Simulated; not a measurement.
# Ru6Hf2, PBE with spin-orbit coupling: a self-consistent calculation at fixed positions

Program: an electronic-structure code (development build), plane waves with its own PAW datasets. The cell is a known structure type with other elements put in, at an estimated volume. It was generated, and needn't be a real material.

## Input

Lengths are in Å, energies in eV and positions fractional. Keys for the starting density, mixing and convergence are left out.

```yaml
crystal:
  lattice:
    - [3.962982, 0.0, 3.962982]
    - [0.0, 3.962982, 0.0]
    - [3.962982, 0.0, -3.962982]
  atoms:
    - { symbol: Ru, position: [0.25, 0.5, 0.75], spin: 2, spin_axis: [0.70711, 0.0, -0.70711] }
    - { symbol: Ru, position: [0.75, 0.5, 0.25], spin: -2, spin_axis: [0.70711, 0.0, -0.70711] }
    - { symbol: Ru, position: [0.0, 0.0, 0.5], spin: 2, spin_axis: [0.70711, 0.0, -0.70711] }
    - { symbol: Ru, position: [0.5, 0.0, 0.0], spin: -2, spin_axis: [0.70711, 0.0, -0.70711] }
    - { symbol: Ru, position: [0.25, 0.5, 0.25], spin: 2, spin_axis: [0.70711, 0.0, -0.70711] }
    - { symbol: Ru, position: [0.75, 0.5, 0.75], spin: -2, spin_axis: [0.70711, 0.0, -0.70711] }
    - { symbol: Hf, position: [0.0, 0.0, 0.0] }
    - { symbol: Hf, position: [0.5, 0.0, 0.5] }
kpoints:
  mp_grid: { grid: [3, 5, 3], shift: [0.0, 0.5, 0.0] }
magnetization:
  noncollinear: true
  spin_orbit: true
scf:
  occupations: { method: gaussian, width: 0.0378 }
hamiltonian:
  pseudopotentials: { kind: paw_fr }
  xc: pbe
basis:
  ecutwfc: 420
```

## Result

- Free energy: -66763.0116 eV per cell, -8345.3764 eV per atom (its zero depends on the PAW datasets)
- Energy extrapolated to zero smearing: -66763.0094 eV per cell
- Valence electrons: 148
- k-points at the start of the run: 12
- Spin: spinor wavefunctions, with every site's spin moment under 0.01 μB

Electrons near each atom are the smooth valence density's integral over a sphere (radii in Å: Ru 1.40, Hf 1.40). The spheres may overlap, only waves up to 11 Å⁻¹ are summed, and the values aren't ionic charges.

| Atom | Electrons |
|---|---|
| Ru 1 | 15.25 |
| Ru 2 | 15.25 |
| Ru 3 | 15.24 |
| Ru 4 | 15.24 |
| Ru 5 | 15.25 |
| Ru 6 | 15.25 |
| Hf 7 | 24.25 |
| Hf 8 | 24.25 |

Long-wave Fourier components of the smooth valence density, as its integral over the cell times exp(-iG·r), in electrons:

| h k l | d, Å | Re | Im |
|---|---|---|---|
| 0 1 0 | 3.963 | 16.9 | 0.00 |
| 1 0 1 | 3.963 | 16.9 | 0.00 |
| 1 0 -1 | 3.963 | 16.9 | 0.00 |
| 0 0 2 | 2.802 | 15.1 | 0.00 |
| 1 1 1 | 2.802 | 15.1 | 0.00 |
| 1 1 -1 | 2.802 | 15.1 | 0.00 |
| 1 -1 1 | 2.802 | 15.1 | 0.00 |
| 1 -1 -1 | 2.802 | 15.1 | 0.00 |
| 2 0 0 | 2.802 | 15.1 | 0.00 |
| 0 1 2 | 2.288 | 70.3 | 0.00 |
| 0 1 -2 | 2.288 | 70.3 | 0.00 |
| 2 1 0 | 2.288 | 70.3 | 0.00 |
| 2 -1 0 | 2.288 | 70.3 | 0.00 |
| 0 2 0 | 1.982 | 57.8 | 0.00 |

This state isn't known to be the ground state.
